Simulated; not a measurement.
# Si2Ge2Li2, r2SCAN: a self-consistent calculation at fixed positions

Program: an electronic-structure code (development build), plane waves with its own PAW datasets. The cell is disordered. It was generated, and needn't be a real material.

## Input

Lengths are in Å, energies in eV and positions fractional. Keys for the starting density, mixing and convergence are left out.

```yaml
crystal:
  lattice:
    - [4.883616, -0.478324, 0.113138]
    - [-0.088551, 4.336111, -0.165279]
    - [0.479556, -0.443433, 4.656035]
  atoms:
    - { symbol: Si, position: [0.555551, 0.563243, 0.377905] }
    - { symbol: Si, position: [0.937797, 0.457816, 0.625217] }
    - { symbol: Ge, position: [0.511445, 0.172363, 0.836778] }
    - { symbol: Ge, position: [0.280572, 0.653829, 0.971317] }
    - { symbol: Li, position: [0.942037, 0.074543, 0.033772] }
    - { symbol: Li, position: [0.176733, 0.964944, 0.473849] }
kpoints:
  mp_grid: { grid: [4, 4, 4], shift: [0.0, 0.5, 0.0] }
magnetization:
  spin_polarized: false
scf:
  occupations: { method: fermi_dirac }
  lower_state_search: "off"
hamiltonian:
  pseudopotentials: { kind: paw }
  xc: r2scan
basis:
  ecutwfc: 500
```

## Result

- Free energy: -10292.4044 eV per cell, -1715.4007 eV per atom (its zero depends on the PAW datasets)
- Energy extrapolated to zero smearing: -10292.3718 eV per cell
- Valence electrons: 42
- k-points at the start of the run: 32
- Spin: not polarised

Electrons near each atom are the smooth valence density's integral over a sphere (radii in Å: Si 1.40, Ge 1.40, Li 1.40). The spheres may overlap, only waves up to 11 Å⁻¹ are summed, and the values aren't ionic charges.

| Atom | Electrons |
|---|---|
| Si 1 | 3.11 |
| Si 2 | 3.32 |
| Ge 3 | 13.11 |
| Ge 4 | 13.13 |
| Li 5 | 2.80 |
| Li 6 | 3.03 |

Long-wave Fourier components of the smooth valence density, as its integral over the cell times exp(-iG·r), in electrons:

| h k l | d, Å | Re | Im |
|---|---|---|---|
| 1 0 0 | 4.839 | -10.9 | -10.3 |
| 0 0 1 | 4.626 | 14.1 | 11.3 |
| 0 1 0 | 4.278 | -0.96 | -0.98 |
| 1 0 1 | 3.563 | -5.52 | -15.9 |
| 1 -1 0 | 3.382 | -11.0 | -1.97 |
| 0 1 -1 | 3.348 | -8.36 | -0.11 |
| 1 0 -1 | 3.160 | -7.07 | 0.21 |
| 1 1 0 | 3.054 | 7.96 | 9.78 |
| 1 -1 1 | 2.997 | -2.69 | -1.64 |
| 0 1 1 | 2.968 | 4.37 | 4.28 |
| 1 1 -1 | 2.561 | 14.5 | 12.0 |
| 1 1 1 | 2.537 | -1.03 | 6.54 |
| 1 -1 -1 | 2.524 | -12.9 | 11.0 |
| 2 0 0 | 2.419 | 1.33 | 1.79 |

This state isn't known to be the ground state.
